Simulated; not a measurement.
# CrO2H, a composed functional: a self-consistent calculation at fixed positions

Program: an electronic-structure code (development build), plane waves with its own PAW datasets. The cell is strained, with displaced atoms. It was generated, and needn't be a real material.

## Input

Lengths are in Å, energies in eV and positions fractional. Keys for the starting density, mixing and convergence are left out.

```yaml
crystal:
  lattice:
    - [3.017238, -0.019573, -0.006424]
    - [-1.52557, 2.614058, 0.004438]
    - [0.00163, -1.734046, 4.543084]
  atoms:
    - { symbol: Cr, position: [0.972328, 0.002452, 0.988287], spin: 3.0 }
    - { symbol: O, position: [0.571207, 0.229138, 0.804444], spin: 0.0 }
    - { symbol: O, position: [0.397013, 0.834498, 0.23249], spin: 0.0 }
    - { symbol: H, position: [0.442506, 0.957705, 0.457586], spin: 0.0 }
kpoints:
  mp_grid: { grid: [4, 5, 2], shift: [0, 0, 0] }
magnetization:
  spin_polarized: true
scf:
  occupations: { method: fermi_dirac }
hamiltonian:
  pseudopotentials: { kind: paw }
  xc:
    exchange: pbe
    correlation: pbe
    exx: { coeff: 0.349, omega: 0.136 }
basis:
  ecutwfc: 420
```

## Result

The hybrid ran on the mesh above. Its free energy and density were then corrected to a 7×7×4 mesh, by adding the change that a PBE run showed between the two meshes.

- Free energy: -4529.3400 eV per cell, -1132.3350 eV per atom (its zero depends on the PAW datasets)
- Valence electrons: 27
- k-points at the start of the run: 22
- Spin: collinear
- Total spin moment of the cell: about 3.0 μB

Electrons near each atom are the smooth valence density's integral over a sphere (radii in Å: Cr 1.40, O 0.95, H 0.66). The spheres may overlap, only waves up to 11 Å⁻¹ are summed, and the values aren't ionic charges. The spin moments are the program's own, from other spheres that don't overlap.

| Atom | Electrons | Spin moment, μB |
|---|---|---|
| Cr 1 | 14.05 | 2.42 |
| O 2 | 5.86 | 0.01 |
| O 3 | 5.93 | 0.00 |
| H 4 | 0.92 | 0.00 |

Long-wave Fourier components of the smooth valence density, as the integral over the cell of the density times exp(-iG·r), in electrons:

| h k l | d, Å | Re | Im |
|---|---|---|---|
| 0 0 1 | 4.544 | 13.0 | 0.37 |
| 1 -1 0 | 2.580 | 1.78 | -0.35 |
| 0 1 -1 | 2.557 | 0.98 | -0.18 |
| 1 0 0 | 2.549 | 0.89 | 0.62 |
| 1 -1 1 | 2.447 | 11.5 | 2.83 |
| 0 1 0 | 2.433 | 10.8 | -0.56 |
| 1 0 -1 | 2.429 | 10.7 | 1.37 |
| 0 0 2 | 2.272 | 1.42 | 2.77 |
| 1 -1 -1 | 2.084 | 2.49 | -1.37 |
| 0 1 -2 | 2.068 | 2.57 | -1.38 |
| 1 0 1 | 2.062 | 2.44 | 1.96 |
| 1 -1 2 | 1.887 | 11.1 | 2.23 |
| 0 1 1 | 1.884 | 11.2 | -1.54 |
| 1 0 -2 | 1.883 | 11.2 | 2.07 |

This state isn't known to be the ground state. The atoms' spin moments are those before the correction to the finer mesh. A hybrid can settle in a wrong state on a partly filled d or f shell, so these values are doubtful.
